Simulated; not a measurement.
# In3Au2Ca2, a composed functional: a self-consistent calculation at fixed positions

Program: an electronic-structure code (development build), plane waves with its own PAW datasets. The cell is a crystal's, with a point defect. It was generated, and needn't be a real material.

## Input

Lengths are in Å, energies in eV and positions fractional. Keys for the starting density, mixing and convergence are left out.

```yaml
crystal:
  lattice:
    - [4.361774, 0.011618, 0.032113]
    - [2.167206, -5.445079, -0.00802]
    - [-0.053458, -0.034035, -7.514189]
  atoms:
    - { symbol: In, position: [0.615018, 0.721244, 0.464399] }
    - { symbol: In, position: [0.649589, 0.711403, 0.053464] }
    - { symbol: In, position: [0.371116, 0.26892, 0.53515] }
    - { symbol: Au, position: [0.820511, 0.415539, 0.7518] }
    - { symbol: Au, position: [0.219673, 0.555216, 0.24896] }
    - { symbol: Ca, position: [0.063383, 0.863067, 0.760308] }
    - { symbol: Ca, position: [0.912589, 0.140405, 0.267094] }
kpoints:
  mp_grid: { grid: [5, 4, 3], shift: [0.5, 0.5, 0.5] }
magnetization:
  spin_polarized: false
scf:
  occupations: { method: fermi_dirac }
  lower_state_search: "off"
hamiltonian:
  pseudopotentials: { kind: paw }
  xc: { exchange: rpw86, correlation: pbe }
basis:
  ecutwfc: 420
```

## Result

- Free energy: -47070.1494 eV per cell, -6724.3071 eV per atom (its zero depends on the PAW datasets)
- Energy extrapolated to zero smearing: -47070.0788 eV per cell
- Valence electrons: 97
- k-points at the start of the run: 30
- Spin: not polarised

Electrons near each atom are the smooth valence density's integral over a sphere (radii in Å: In 1.40, Au 1.40, Ca 1.40). The spheres may overlap, only waves up to 11 Å⁻¹ are summed, and the values aren't ionic charges.

| Atom | Electrons |
|---|---|
| In 1 | 11.59 |
| In 2 | 11.57 |
| In 3 | 11.62 |
| Au 4 | 17.88 |
| Au 5 | 17.97 |
| Ca 6 | 8.45 |
| Ca 7 | 8.46 |

Long-wave Fourier components of the smooth valence density, as its integral over the cell times exp(-iG·r), in electrons:

| h k l | d, Å | Re | Im |
|---|---|---|---|
| 0 0 1 | 7.513 | -11.8 | -3.84 |
| 0 1 0 | 5.451 | -24.9 | 7.47 |
| 0 1 1 | 4.431 | 9.29 | 12.2 |
| 0 1 -1 | 4.393 | -9.00 | 7.77 |
| 1 0 0 | 4.056 | 2.02 | 6.74 |
| 1 1 0 | 4.042 | -0.75 | -7.24 |
| 0 0 2 | 3.757 | -17.4 | -3.08 |
| 1 0 -1 | 3.595 | 21.8 | 1.15 |
| 1 1 -1 | 3.575 | -12.2 | -5.55 |
| 1 1 1 | 3.545 | 20.5 | -4.75 |
| 1 0 1 | 3.545 | -7.34 | 12.0 |
| 0 1 2 | 3.106 | 9.66 | 9.94 |
| 0 1 -2 | 3.080 | 12.1 | 5.72 |
| 1 -1 0 | 2.799 | 5.50 | 6.25 |

This state isn't known to be the ground state.
